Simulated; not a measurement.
# O8Na4Ni4, PBE +U: a self-consistent calculation at fixed positions

Program: an electronic-structure code (development build), plane waves with its own PAW datasets. The cell is a known structure type with other elements put in, at an estimated volume. It was generated, and needn't be a real material.

## Input

Lengths are in Å, energies in eV and positions fractional. Keys for the starting density, mixing and convergence are left out.

```yaml
crystal:
  lattice:
    - [3.49757158, 3.49757158, 0.0]
    - [3.49757158, -3.49757158, 0.0]
    - [0.0, 0.0, 7.25762158]
  atoms:
    - { symbol: O, position: [0.0, 0.75, 0.0] }
    - { symbol: O, position: [0.5, 0.25, 0.0] }
    - { symbol: O, position: [0.0, 0.25, 0.0] }
    - { symbol: O, position: [0.5, 0.75, 0.0] }
    - { symbol: Na, position: [0.25, 0.0, 0.6598] }
    - { symbol: Na, position: [0.75, 0.5, 0.6598] }
    - { symbol: Na, position: [0.25, 0.5, 0.3402] }
    - { symbol: Na, position: [0.75, 0.0, 0.3402] }
    - { symbol: Ni, position: [0.25, 0.0, 0.0768], spin: 2.0 }
    - { symbol: Ni, position: [0.75, 0.5, 0.0768], spin: -2.0 }
    - { symbol: Ni, position: [0.25, 0.5, 0.9232], spin: 2.0 }
    - { symbol: Ni, position: [0.75, 0.0, 0.9232], spin: -2.0 }
    - { symbol: O, position: [0.25, 0.0, 0.3188] }
    - { symbol: O, position: [0.75, 0.5, 0.3188] }
    - { symbol: O, position: [0.25, 0.5, 0.6812] }
    - { symbol: O, position: [0.75, 0.0, 0.6812] }
kpoints:
  mp_grid: { grid: [4, 4, 3], shift: [0.0, 0.0, 0.0] }
magnetization:
  spin_polarized: true
scf:
  occupations: { method: fermi_dirac }
hamiltonian:
  pseudopotentials: { kind: paw }
  xc: pbe
  hubbard:
    projectors: all-electron-ortho-atomic
    sites: [{ species: Ni, l: d, u: 1.89, j: 0.73 }]
basis:
  ecutwfc: 420
```

## Result

- Free energy: -33834.5562 eV per cell, -2114.6598 eV per atom (its zero depends on the PAW datasets)
- Energy extrapolated to zero smearing: -33834.3873 eV per cell
- Valence electrons: 156
- k-points at the start of the run: 18
- Spin: collinear
- Total spin moment of the cell: about 0.0 μB

Electrons near each atom are the smooth valence density's integral over a sphere (radii in Å: O 0.95, Na 1.40, Ni 1.38). The spheres may overlap, only waves up to 11 Å⁻¹ are summed, and the values aren't ionic charges. The spin moments are the program's own, from other spheres that don't overlap.

| Atom | Electrons | Spin moment, μB |
|---|---|---|
| O 1 | 5.86 | 0.00 |
| O 2 | 5.86 | 0.00 |
| O 3 | 5.86 | 0.00 |
| O 4 | 5.86 | 0.00 |
| Na 5 | 8.36 | 0.00 |
| Na 6 | 8.36 | 0.00 |
| Na 7 | 8.36 | 0.00 |
| Na 8 | 8.36 | 0.00 |
| Ni 9 | 19.43 | 1.22 |
| Ni 10 | 19.43 | -1.22 |
| Ni 11 | 19.43 | 1.22 |
| Ni 12 | 19.43 | -1.22 |
| O 13 | 5.62 | 0.32 |
| O 14 | 5.62 | -0.32 |
| O 15 | 5.62 | 0.32 |
| O 16 | 5.62 | -0.32 |

Long-wave Fourier components of the smooth valence density, as its integral over the cell times exp(-iG·r), in electrons:

| h k l | d, Å | Re | Im |
|---|---|---|---|
| 0 0 1 | 7.258 | 55.0 | 0.00 |
| 0 0 2 | 3.629 | 27.5 | 0.00 |
| 1 1 1 | 3.151 | -19.6 | 0.00 |
| 1 1 -1 | 3.151 | 19.6 | 0.00 |
| 1 -1 1 | 3.151 | -19.6 | 0.00 |
| 1 -1 -1 | 3.151 | 19.6 | 0.00 |
| 1 1 2 | 2.518 | -50.8 | 0.00 |
| 1 1 -2 | 2.518 | 50.8 | 0.00 |
| 1 -1 2 | 2.518 | -50.8 | 0.00 |
| 1 -1 -2 | 2.518 | 50.8 | 0.00 |
| 0 2 0 | 2.473 | 72.7 | 0.00 |
| 2 0 0 | 2.473 | -72.7 | 0.00 |
| 0 0 3 | 2.419 | 59.7 | 0.00 |
| 0 2 1 | 2.341 | 8.14 | 0.00 |

This state isn't known to be the ground state.
